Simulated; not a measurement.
# Se2Li4, ωPBEh: a self-consistent calculation at fixed positions

Program: an electronic-structure code (development build), plane waves with its own PAW datasets. The cell is strained, with displaced atoms. It was generated, and needn't be a real material.

## Input

Lengths are in Å, energies in eV and positions fractional. Keys for the starting density, mixing and convergence are left out.

```yaml
crystal:
  lattice:
    - [-6.149417, 3.041725, 2.915729]
    - [3.087798, -0.134073, 3.07598]
    - [3.043643, 3.069511, -0.089917]
  atoms:
    - { symbol: Se, position: [0.988233, 0.978949, 0.059118] }
    - { symbol: Se, position: [0.499599, 0.519322, 0.461547] }
    - { symbol: Li, position: [0.127108, 0.395995, 0.384634] }
    - { symbol: Li, position: [0.614926, 0.909446, 0.82815] }
    - { symbol: Li, position: [0.368976, 0.11158, 0.100473] }
    - { symbol: Li, position: [0.890332, 0.621124, 0.571145] }
kpoints:
  mp_grid: { grid: [2, 3, 3], shift: [0, 0, 0] }
magnetization:
  spin_polarized: false
scf:
  occupations: { method: cold, width: 0.2372 }
hamiltonian:
  pseudopotentials: { kind: paw }
  xc: wpbeh
basis:
  ecutwfc: 420
```

## Result

The hybrid ran on the mesh above. Its free energy and density were then corrected to a 3×5×5 mesh, by adding the change that a PBE run showed between the two meshes.

- Free energy: -11767.4876 eV per cell, -1961.2479 eV per atom (its zero depends on the PAW datasets)
- Valence electrons: 44
- k-points at the start of the run: 10
- Spin: not polarised

Electrons near each atom are the smooth valence density's integral over a sphere (radii in Å: Se 1.40, Li 1.40). The spheres may overlap, only waves up to 11 Å⁻¹ are summed, and the values aren't ionic charges.

| Atom | Electrons |
|---|---|
| Se 1 | 15.14 |
| Se 2 | 15.11 |
| Li 3 | 2.68 |
| Li 4 | 2.67 |
| Li 5 | 2.64 |
| Li 6 | 2.83 |

Long-wave Fourier components of the smooth valence density, as its integral over the cell times exp(-iG·r), in electrons:

| h k l | d, Å | Re | Im |
|---|---|---|---|
| 1 0 0 | 6.946 | 0.06 | 0.67 |
| 0 1 0 | 3.776 | 0.17 | 3.13 |
| 0 0 1 | 3.772 | -1.24 | -7.48 |
| 1 -1 -1 | 3.674 | 0.25 | 5.24 |
| 1 -1 0 | 3.666 | 23.5 | 0.72 |
| 1 0 -1 | 3.597 | 22.2 | 2.57 |
| 2 0 0 | 3.473 | 24.2 | 1.81 |
| 0 1 1 | 3.460 | 24.8 | -1.28 |
| 1 0 1 | 3.090 | 14.3 | -1.92 |
| 2 -1 -1 | 3.070 | 14.2 | 3.82 |
| 1 1 0 | 3.053 | 14.5 | 1.43 |
| 2 -1 0 | 2.885 | 0.18 | -1.66 |
| 2 0 -1 | 2.820 | -2.07 | 7.54 |
| 1 1 1 | 2.727 | 0.38 | -3.40 |

This state isn't known to be the ground state.
